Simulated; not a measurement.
# Zr4C2S2, PBEsol: a self-consistent calculation at fixed positions

Program: an electronic-structure code (development build), plane waves with its own PAW datasets. The cell is strained, with displaced atoms. It was generated, and needn't be a real material.

## Input

Lengths are in Å, energies in eV and positions fractional. Keys for the starting density, mixing and convergence are left out.

```yaml
crystal:
  lattice:
    - [1.635464, 2.866064, 0.0402]
    - [-1.799676, 2.960871, 0.081023]
    - [-0.145572, 0.249576, 12.224842]
  atoms:
    - { symbol: Zr, position: [0.26509, 0.407074, 0.082428] }
    - { symbol: Zr, position: [0.636627, 0.745616, 0.605253] }
    - { symbol: Zr, position: [0.320623, 0.365923, 0.406163] }
    - { symbol: Zr, position: [0.646927, 0.659724, 0.889596] }
    - { symbol: C, position: [0.067521, 0.009647, 0.99349] }
    - { symbol: C, position: [0.057912, 0.998221, 0.496687] }
    - { symbol: S, position: [0.626913, 0.676185, 0.243561] }
    - { symbol: S, position: [0.361027, 0.343196, 0.750756] }
kpoints:
  mp_grid: { grid: [6, 6, 2], shift: [0.5, 0.5, 0.5] }
magnetization:
  spin_polarized: false
scf:
  occupations: { method: fermi_dirac }
  lower_state_search: "off"
hamiltonian:
  pseudopotentials: { kind: paw }
  xc: pbesol
basis:
  ecutwfc: 420
```

## Result

- Free energy: -18787.4435 eV per cell, -2348.4304 eV per atom (its zero depends on the PAW datasets)
- Energy extrapolated to zero smearing: -18787.4109 eV per cell
- Valence electrons: 68
- k-points at the start of the run: 36
- Spin: not polarised

Electrons near each atom are the smooth valence density's integral over a sphere (radii in Å: Zr 1.40, C 1.06, S 1.32). The spheres may overlap, only waves up to 11 Å⁻¹ are summed, and the values aren't ionic charges.

| Atom | Electrons |
|---|---|
| Zr 1 | 10.39 |
| Zr 2 | 10.33 |
| Zr 3 | 10.31 |
| Zr 4 | 10.43 |
| C 5 | 3.99 |
| C 6 | 3.94 |
| S 7 | 5.43 |
| S 8 | 5.63 |

Long-wave Fourier components of the smooth valence density, as the integral over the cell of the density times exp(-iG·r), in electrons:

| h k l | d, Å | Re | Im |
|---|---|---|---|
| 0 0 1 | 12.215 | 0.46 | 2.39 |
| 0 0 2 | 6.107 | 10.4 | 0.86 |
| 0 0 3 | 4.072 | 0.44 | -1.25 |
| 0 0 4 | 3.054 | -7.65 | -0.74 |
| 0 1 0 | 3.029 | -10.1 | 3.32 |
| 0 1 1 | 2.968 | -9.72 | 2.17 |
| 0 1 -1 | 2.912 | 2.91 | -2.26 |
| 1 1 0 | 2.908 | -8.28 | -0.81 |
| 1 0 0 | 2.886 | -9.08 | -3.86 |
| 1 1 1 | 2.855 | 7.54 | -2.57 |
| 1 0 1 | 2.810 | -5.64 | -3.23 |
| 1 0 -1 | 2.808 | 9.00 | 2.01 |
| 1 1 -1 | 2.804 | -5.19 | -0.24 |
| 0 1 2 | 2.758 | 4.56 | -2.94 |

This state isn't known to be the ground state.
